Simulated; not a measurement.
# CaPd3, HSE06: a self-consistent calculation at fixed positions

Program: an electronic-structure code (development build), plane waves with its own PAW datasets. The cell is a known structure type with other elements put in, at an estimated volume. It was generated, and needn't be a real material.

## Input

Lengths are in Å, energies in eV and positions fractional. Keys for the starting density, mixing and convergence are left out.

```yaml
crystal:
  lattice:
    - [0.0, 4.086033, 0.0]
    - [4.086033, 0.0, 0.0]
    - [2.043017, 2.043017, -4.150549]
  atoms:
    - { symbol: Ca, position: [0.0, 0.0, 0.0] }
    - { symbol: Pd, position: [0.75, 0.25, 0.5] }
    - { symbol: Pd, position: [0.25, 0.75, 0.5] }
    - { symbol: Pd, position: [0.5, 0.5, 0.0] }
kpoints:
  mp_grid: { grid: [3, 3, 3], shift: [0, 0, 0] }
magnetization:
  spin_polarized: false
scf:
  occupations: { method: fermi_dirac }
hamiltonian:
  pseudopotentials: { kind: paw }
  xc: hse06
basis:
  ecutwfc: 420
```

## Result

The hybrid ran on the mesh above. Its free energy and density were then corrected to a 5×5×4 mesh, by adding the change that a PBE run showed between the two meshes.

- Free energy: -22745.7334 eV per cell, -5686.4333 eV per atom (its zero depends on the PAW datasets)
- Valence electrons: 64
- k-points at the start of the run: 6
- Spin: not polarised

Electrons near each atom are the smooth valence density's integral over a sphere (radii in Å: Ca 1.40, Pd 1.40). The spheres may overlap, only waves up to 11 Å⁻¹ are summed, and the values aren't ionic charges.

| Atom | Electrons |
|---|---|
| Ca 1 | 8.66 |
| Pd 2 | 17.32 |
| Pd 3 | 17.32 |
| Pd 4 | 17.31 |

Long-wave Fourier components of the smooth valence density, as its integral over the cell times exp(-iG·r), in electrons:

| h k l | d, Å | Re | Im |
|---|---|---|---|
| 0 0 1 | 4.151 | -7.25 | 0.00 |
| 0 1 0 | 3.666 | -6.87 | 0.00 |
| 1 0 0 | 3.666 | -6.87 | 0.00 |
| 0 1 1 | 3.666 | -6.87 | 0.00 |
| 1 0 1 | 3.666 | -6.87 | 0.00 |
| 1 -1 0 | 2.889 | -5.92 | 0.00 |
| 1 1 1 | 2.889 | -5.92 | 0.00 |
| 1 1 0 | 2.371 | 32.4 | 0.00 |
| 1 1 2 | 2.371 | 32.4 | 0.00 |
| 1 -1 1 | 2.371 | 32.4 | 0.00 |
| 1 -1 -1 | 2.371 | 32.4 | 0.00 |
| 0 1 2 | 2.291 | -4.69 | 0.00 |
| 0 1 -1 | 2.291 | -4.69 | 0.00 |
| 1 0 2 | 2.291 | -4.69 | 0.00 |

This state isn't known to be the ground state.
